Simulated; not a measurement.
# F6AgSn, PBE: a self-consistent calculation at fixed positions

Program: an electronic-structure code (development build), plane waves with its own PAW datasets. The cell is strained, with displaced atoms. It was generated, and needn't be a real material.

## Input

Lengths are in Å, energies in eV and positions fractional. Keys for the starting density, mixing and convergence are left out.

```yaml
crystal:
  lattice:
    - [4.924526, 0.054139, 0.079625]
    - [-2.345332, 4.485968, -0.116]
    - [0.111781, -2.772818, 5.120626]
  atoms:
    - { symbol: F, position: [0.209303, 0.869428, 0.727901] }
    - { symbol: F, position: [0.777658, 0.119775, 0.274043] }
    - { symbol: F, position: [0.555952, 0.45764, 0.70355] }
    - { symbol: F, position: [0.411902, 0.526066, 0.243902] }
    - { symbol: F, position: [0.897806, 0.172661, 0.712756] }
    - { symbol: F, position: [0.117706, 0.860259, 0.241414] }
    - { symbol: Ag, position: [0.014098, 0.024304, 0.998551] }
    - { symbol: Sn, position: [0.538772, 0.056072, 0.581037] }
kpoints:
  mp_grid: { grid: [4, 5, 4], shift: [0.0, 0.5, 0.5] }
magnetization:
  spin_polarized: false
scf:
  occupations: { method: fermi_dirac }
  lower_state_search: "off"
hamiltonian:
  pseudopotentials: { kind: paw }
  xc: pbe
basis:
  ecutwfc: 420
```

## Result

- Free energy: -18459.4013 eV per cell, -2307.4252 eV per atom (its zero depends on the PAW datasets)
- Energy extrapolated to zero smearing: -18459.3414 eV per cell
- Valence electrons: 75
- k-points at the start of the run: 40
- Spin: not polarised

Electrons near each atom are the smooth valence density's integral over a sphere (radii in Å: F 0.96, Ag 1.40, Sn 1.40). The spheres may overlap, only waves up to 11 Å⁻¹ are summed, and the values aren't ionic charges.

| Atom | Electrons |
|---|---|
| F 1 | 6.84 |
| F 2 | 6.71 |
| F 3 | 6.80 |
| F 4 | 6.65 |
| F 5 | 6.91 |
| F 6 | 6.64 |
| Ag 7 | 18.34 |
| Sn 8 | 13.66 |

Long-wave Fourier components of the smooth valence density, as its integral over the cell times exp(-iG·r), in electrons:

| h k l | d, Å | Re | Im |
|---|---|---|---|
| 0 0 1 | 5.069 | 1.91 | 4.68 |
| 0 1 -1 | 4.291 | 0.69 | -0.80 |
| 1 0 0 | 4.280 | 6.40 | -0.45 |
| 1 -1 0 | 4.063 | 6.91 | 0.27 |
| 0 1 0 | 3.929 | 26.7 | -6.48 |
| 1 -1 1 | 3.765 | 28.2 | -3.52 |
| 1 0 -1 | 3.700 | 24.3 | -1.28 |
| 1 0 1 | 2.962 | 17.3 | -7.68 |
| 0 1 -2 | 2.867 | 15.0 | 1.01 |
| 1 -1 -1 | 2.790 | 13.1 | 4.87 |
| 1 1 -1 | 2.606 | 4.31 | -2.88 |
| 0 1 1 | 2.556 | 9.43 | 4.70 |
| 0 0 2 | 2.535 | -13.1 | -11.5 |
| 1 -2 1 | 2.526 | 10.7 | -0.29 |

This state isn't known to be the ground state.
